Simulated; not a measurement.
# La2Nb2O8, PBE: a self-consistent calculation at fixed positions

Program: an electronic-structure code (development build), plane waves with its own PAW datasets. The cell is a known structure type with other elements put in, at an estimated volume. It was generated, and needn't be a real material.

## Input

Lengths are in Å, energies in eV and positions fractional. Keys for the starting density, mixing and convergence are left out.

```yaml
crystal:
  lattice:
    - [-0.419377, 0.0, 5.125326]
    - [5.444484, 0.0, 0.0]
    - [2.512554, 5.612289, 2.562663]
  atoms:
    - { symbol: La, position: [0.87922, 0.12922, 0.24156] }
    - { symbol: La, position: [0.12078, 0.87078, 0.75844] }
    - { symbol: Nb, position: [0.35381, 0.60381, 0.29238] }
    - { symbol: Nb, position: [0.64619, 0.39619, 0.70762] }
    - { symbol: O, position: [0.48739, 0.29209, 0.43102] }
    - { symbol: O, position: [0.08159, 0.77689, 0.43102] }
    - { symbol: O, position: [0.51261, 0.70791, 0.56898] }
    - { symbol: O, position: [0.91841, 0.22311, 0.56898] }
    - { symbol: O, position: [0.79063, 0.44823, 0.91134] }
    - { symbol: O, position: [0.29803, 0.14043, 0.91134] }
    - { symbol: O, position: [0.20937, 0.55177, 0.08866] }
    - { symbol: O, position: [0.70197, 0.85957, 0.08866] }
kpoints:
  mp_grid: { grid: [4, 4, 3], shift: [0.0, 0.5, 0.5] }
magnetization:
  spin_polarized: false
scf:
  occupations: { method: fermi_dirac }
  lower_state_search: "off"
hamiltonian:
  pseudopotentials: { kind: paw }
  xc: pbe
basis:
  ecutwfc: 420
```

## Result

- Free energy: -26161.7484 eV per cell, -2180.1457 eV per atom (its zero depends on the PAW datasets)
- Energy extrapolated to zero smearing: -26161.7484 eV per cell
- Valence electrons: 96
- k-points at the start of the run: 24
- Spin: not polarised

Electrons near each atom are the smooth valence density's integral over a sphere (radii in Å: La 1.40, Nb 1.40, O 0.95). The spheres may overlap, only waves up to 11 Å⁻¹ are summed, and the values aren't ionic charges.

| Atom | Electrons |
|---|---|
| La 1 | 8.34 |
| La 2 | 8.34 |
| Nb 3 | 12.29 |
| Nb 4 | 12.29 |
| O 5 | 5.77 |
| O 6 | 5.77 |
| O 7 | 5.77 |
| O 8 | 5.77 |
| O 9 | 5.78 |
| O 10 | 5.78 |
| O 11 | 5.78 |
| O 12 | 5.78 |

Long-wave Fourier components of the smooth valence density, as its integral over the cell times exp(-iG·r), in electrons:

| h k l | d, Å | Re | Im |
|---|---|---|---|
| 0 0 1 | 5.612 | -5.85 | 0.00 |
| 0 1 0 | 4.885 | -9.89 | 0.00 |
| 0 1 1 | 4.885 | 9.89 | 0.00 |
| 1 0 0 | 4.662 | -3.21 | 0.00 |
| 1 0 1 | 4.662 | -3.21 | 0.00 |
| 1 -1 1 | 3.196 | 23.6 | 0.00 |
| 1 -1 -1 | 3.196 | -23.6 | 0.00 |
| 0 1 2 | 3.080 | 5.81 | 0.00 |
| 0 1 -1 | 3.080 | -5.81 | 0.00 |
| 1 0 2 | 3.022 | 9.91 | 0.00 |
| 1 0 -1 | 3.022 | 9.91 | 0.00 |
| 1 1 2 | 3.020 | -20.8 | 0.00 |
| 1 1 0 | 3.020 | 20.8 | 0.00 |
| 0 0 2 | 2.806 | 0.91 | 0.00 |

This state isn't known to be the ground state.
